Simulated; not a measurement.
# ThAs, RPBE with spin-orbit coupling: a self-consistent calculation at fixed positions

Program: an electronic-structure code (development build), plane waves with its own PAW datasets. The cell is a known structure type with other elements put in, at an estimated volume. It was generated, and needn't be a real material.

## Input

Lengths are in Å, energies in eV and positions fractional. Keys for the starting density, mixing and convergence are left out.

```yaml
crystal:
  lattice:
    - [0.0, 2.950447, 2.950447]
    - [2.950447, 0.0, 2.950447]
    - [2.950447, 2.950447, 0.0]
  atoms:
    - { symbol: Th, position: [0.0, 0.0, 0.0] }
    - { symbol: As, position: [0.5, 0.5, 0.5] }
kpoints:
  mp_grid: { grid: [5, 5, 5], shift: [0.0, 0.0, 0.0] }
magnetization:
  noncollinear: true
  spin_orbit: true
scf:
  occupations: { method: methfessel_paxton, width: 0.1172 }
hamiltonian:
  pseudopotentials: { kind: paw_fr }
  xc: rpbe
basis:
  ecutwfc: 420
```

## Result

- Free energy: -18189.7889 eV per cell, -9094.8944 eV per atom (its zero depends on the PAW datasets)
- Energy extrapolated to zero smearing: -18189.7876 eV per cell
- Valence electrons: 27
- k-points at the start of the run: 10
- Spin: spinor wavefunctions, with every site's spin moment under 0.01 μB

Electrons near each atom are the smooth valence density's integral over a sphere (radii in Å: Th 1.40, As 1.40). The spheres may overlap, only waves up to 11 Å⁻¹ are summed, and the values aren't ionic charges.

| Atom | Electrons |
|---|---|
| Th 1 | 8.57 |
| As 2 | 14.39 |

Long-wave Fourier components of the smooth valence density, as its integral over the cell times exp(-iG·r), in electrons:

| h k l | d, Å | Re | Im |
|---|---|---|---|
| 0 1 0 | 3.407 | -6.13 | 0.00 |
| 1 0 0 | 3.407 | -6.13 | 0.00 |
| 0 0 1 | 3.407 | -6.13 | 0.00 |
| 1 1 1 | 3.407 | -6.13 | 0.00 |
| 0 1 1 | 2.950 | 13.6 | 0.00 |
| 1 0 1 | 2.950 | 13.6 | 0.00 |
| 1 1 0 | 2.950 | 13.6 | 0.00 |
| 1 -1 0 | 2.086 | 8.74 | 0.00 |
| 0 1 -1 | 2.086 | 8.74 | 0.00 |
| 1 0 -1 | 2.086 | 8.74 | 0.00 |
| 1 2 1 | 2.086 | 8.74 | 0.00 |
| 2 1 1 | 2.086 | 8.74 | 0.00 |
| 1 1 2 | 2.086 | 8.74 | 0.00 |
| 1 -1 1 | 1.779 | -5.73 | 0.00 |

This state isn't known to be the ground state.
